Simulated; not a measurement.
# Hg3Y3In2Ni, r2SCAN: a self-consistent calculation at fixed positions

Program: an electronic-structure code (development build), plane waves with its own PAW datasets. The cell is a slab in vacuum. It was generated, and needn't be a real material.

## Input

Lengths are in Å, energies in eV and positions fractional. Keys for the starting density, mixing and convergence are left out.

```yaml
crystal:
  lattice:
    - [8.695369, 0.0, 0.0]
    - [-0.033651, -7.532853, 0.0]
    - [0.0, 0.0, 20.40034099]
  atoms:
    - { symbol: Hg, position: [0.849699, 0.988141, 0.49146298] }
    - { symbol: Hg, position: [0.469415, 0.746385, 0.5833403] }
    - { symbol: Hg, position: [0.055603, 0.225905, 0.43260291] }
    - { symbol: "Y", position: [0.463474, 0.954418, 0.45417935] }
    - { symbol: "Y", position: [0.589268, 0.395188, 0.4166597] }
    - { symbol: "Y", position: [0.210524, 0.59874, 0.53157653] }
    - { symbol: In, position: [0.786652, 0.65424, 0.4807206] }
    - { symbol: In, position: [0.55344, 0.303108, 0.55409251] }
    - { symbol: Ni, position: [0.17211, 0.967474, 0.51917469] }
kpoints:
  mp_grid: { grid: [2, 3, 1], shift: [0.0, 0.5, 0.0] }
magnetization:
  spin_polarized: false
scf:
  occupations: { method: fermi_dirac, width: 0.0611 }
  lower_state_search: "off"
hamiltonian:
  pseudopotentials: { kind: paw }
  xc: r2scan
efield:
  axis: 3
  dipole_correction: true
basis:
  ecutwfc: 500
```

## Result

- Free energy: -70123.7945 eV per cell, -7791.5327 eV per atom (its zero depends on the PAW datasets)
- Energy extrapolated to zero smearing: -70123.7258 eV per cell
- Valence electrons: 137
- k-points at the start of the run: 4
- Spin: not polarised

Electrons near each atom are the smooth valence density's integral over a sphere (radii in Å: Hg 1.40, Y 1.40, In 1.40, Ni 1.38). The spheres may overlap, only waves up to 11 Å⁻¹ are summed, and the values aren't ionic charges.

| Atom | Electrons |
|---|---|
| Hg 1 | 18.61 |
| Hg 2 | 18.60 |
| Hg 3 | 18.52 |
| Y 4 | 8.70 |
| Y 5 | 8.78 |
| Y 6 | 8.71 |
| In 7 | 11.47 |
| In 8 | 11.34 |
| Ni 9 | 17.25 |

Long-wave Fourier components of the smooth valence density, as its integral over the cell times exp(-iG·r), in electrons:

| h k l | d, Å | Re | Im |
|---|---|---|---|
| 0 0 1 | 20.400 | -128 | -0.69 |
| 0 0 2 | 10.200 | 103 | 1.21 |
| 1 0 0 | 8.695 | -5.55 | -0.90 |
| 1 0 1 | 7.999 | 8.10 | -12.6 |
| 1 0 -1 | 7.999 | -3.09 | 13.6 |
| 0 1 0 | 7.533 | 21.2 | 6.08 |
| 0 1 1 | 7.066 | -36.9 | -7.30 |
| 0 1 -1 | 7.066 | -6.53 | -5.15 |
| 0 0 3 | 6.800 | -69.7 | -1.55 |
| 1 0 2 | 6.617 | -4.80 | 23.3 |
| 1 0 -2 | 6.617 | 15.5 | -22.0 |
| 0 1 2 | 6.060 | 48.4 | 8.96 |
| 0 1 -2 | 6.060 | -2.44 | 4.41 |
| 1 -1 0 | 5.706 | 16.8 | 8.55 |

This state isn't known to be the ground state.
